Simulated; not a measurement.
# LaF, r2SCAN: a self-consistent calculation at fixed positions

Program: an electronic-structure code (development build), plane waves with its own PAW datasets. The cell is a known structure type with other elements put in, at an estimated volume. It was generated, and needn't be a real material.

## Input

Lengths are in Å, energies in eV and positions fractional. Keys for the starting density, mixing and convergence are left out.

```yaml
crystal:
  lattice:
    - [0.0, 2.843346, 2.843346]
    - [2.843346, 0.0, 2.843346]
    - [2.843346, 2.843346, 0.0]
  atoms:
    - { symbol: La, position: [0.0, 0.0, 0.0] }
    - { symbol: F, position: [0.5, 0.5, 0.5] }
kpoints:
  mp_grid: { grid: [6, 6, 6], shift: [0.0, 0.0, 0.0] }
magnetization:
  spin_polarized: false
scf:
  occupations: { method: fermi_dirac }
  lower_state_search: "off"
hamiltonian:
  pseudopotentials: { kind: paw }
  xc: r2scan
basis:
  ecutwfc: 500
```

## Result

- Free energy: -7076.4932 eV per cell, -3538.2466 eV per atom (its zero depends on the PAW datasets)
- Energy extrapolated to zero smearing: -7076.4658 eV per cell
- Valence electrons: 18
- k-points at the start of the run: 16
- Spin: not polarised

Electrons near each atom are the smooth valence density's integral over a sphere (radii in Å: La 1.40, F 0.96). The spheres may overlap, only waves up to 11 Å⁻¹ are summed, and the values aren't ionic charges.

| Atom | Electrons |
|---|---|
| La 1 | 8.16 |
| F 2 | 6.69 |

Long-wave Fourier components of the smooth valence density, as its integral over the cell times exp(-iG·r), in electrons:

| h k l | d, Å | Re | Im |
|---|---|---|---|
| 0 0 1 | 3.283 | -1.12 | 0.00 |
| 0 1 0 | 3.283 | -1.12 | 0.00 |
| 1 0 0 | 3.283 | -1.12 | 0.00 |
| 1 1 1 | 3.283 | -1.12 | 0.00 |
| 0 1 1 | 2.843 | 8.85 | 0.00 |
| 1 0 1 | 2.843 | 8.85 | 0.00 |
| 1 1 0 | 2.843 | 8.85 | 0.00 |
| 0 1 -1 | 2.010 | 5.52 | 0.00 |
| 1 0 -1 | 2.010 | 5.52 | 0.00 |
| 1 1 2 | 2.010 | 5.52 | 0.00 |
| 1 2 1 | 2.010 | 5.52 | 0.00 |
| 1 -1 0 | 2.010 | 5.52 | 0.00 |
| 2 1 1 | 2.010 | 5.52 | 0.00 |
| 0 1 2 | 1.715 | -2.68 | 0.00 |

This state isn't known to be the ground state.
